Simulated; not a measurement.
# Ti2Rh6, a composed functional: a self-consistent calculation at fixed positions

Program: an electronic-structure code (development build), plane waves with its own PAW datasets. The cell is a known structure type with other elements put in, then strained and with its atoms displaced. It was generated, and needn't be a real material.

## Input

Lengths are in Å, energies in eV and positions fractional. Keys for the starting density, mixing and convergence are left out.

```yaml
crystal:
  lattice:
    - [5.527492, 0.037144, 0.033195]
    - [-2.731578, 4.859042, -0.058614]
    - [0.026481, -0.038703, 4.4679]
  atoms:
    - { symbol: Ti, position: [0.348959, 0.653655, 0.234657] }
    - { symbol: Ti, position: [0.696978, 0.360354, 0.737188] }
    - { symbol: Rh, position: [0.829193, 0.645832, 0.220967] }
    - { symbol: Rh, position: [0.143976, 0.814282, 0.743502] }
    - { symbol: Rh, position: [0.359355, 0.173245, 0.248822] }
    - { symbol: Rh, position: [0.15865, 0.367353, 0.724279] }
    - { symbol: Rh, position: [0.765223, 0.148873, 0.235367] }
    - { symbol: Rh, position: [0.69156, 0.824345, 0.767092] }
kpoints:
  mp_grid: { grid: [4, 4, 4], shift: [0.0, 0.5, 0.0] }
magnetization:
  spin_polarized: false
scf:
  occupations: { method: fermi_dirac }
  lower_state_search: "off"
hamiltonian:
  pseudopotentials: { kind: paw }
  xc: { exchange: rpw86, correlation: pbe }
basis:
  ecutwfc: 420
```

## Result

- Free energy: -43724.3129 eV per cell, -5465.5391 eV per atom (its zero depends on the PAW datasets)
- Energy extrapolated to zero smearing: -43724.1759 eV per cell
- Valence electrons: 126
- k-points at the start of the run: 32
- Spin: not polarised

Electrons near each atom are the smooth valence density's integral over a sphere (radii in Å: Ti 1.40, Rh 1.40). The spheres may overlap, only waves up to 11 Å⁻¹ are summed, and the values aren't ionic charges.

| Atom | Electrons |
|---|---|
| Ti 1 | 11.04 |
| Ti 2 | 11.24 |
| Rh 3 | 16.46 |
| Rh 4 | 16.39 |
| Rh 5 | 16.40 |
| Rh 6 | 16.32 |
| Rh 7 | 16.50 |
| Rh 8 | 16.39 |

Long-wave Fourier components of the smooth valence density, as its integral over the cell times exp(-iG·r), in electrons:

| h k l | d, Å | Re | Im |
|---|---|---|---|
| 0 1 0 | 4.877 | -2.99 | 2.99 |
| 1 0 0 | 4.837 | 1.64 | 7.02 |
| 1 -1 0 | 4.781 | -1.18 | -3.87 |
| 0 0 1 | 4.467 | 2.69 | 0.06 |
| 0 1 -1 | 3.323 | 11.5 | 7.75 |
| 1 -1 1 | 3.295 | -7.94 | 2.57 |
| 1 0 1 | 3.285 | 5.73 | 16.7 |
| 1 0 -1 | 3.278 | -7.59 | -7.29 |
| 0 1 1 | 3.266 | -9.43 | 0.05 |
| 1 -1 -1 | 3.234 | 9.31 | -3.53 |
| 1 1 0 | 2.819 | -8.14 | 8.37 |
| 1 -2 0 | 2.786 | -5.39 | -7.56 |
| 2 -1 0 | 2.763 | -3.39 | -3.02 |
| 0 2 0 | 2.438 | -25.0 | -1.64 |

This state isn't known to be the ground state.
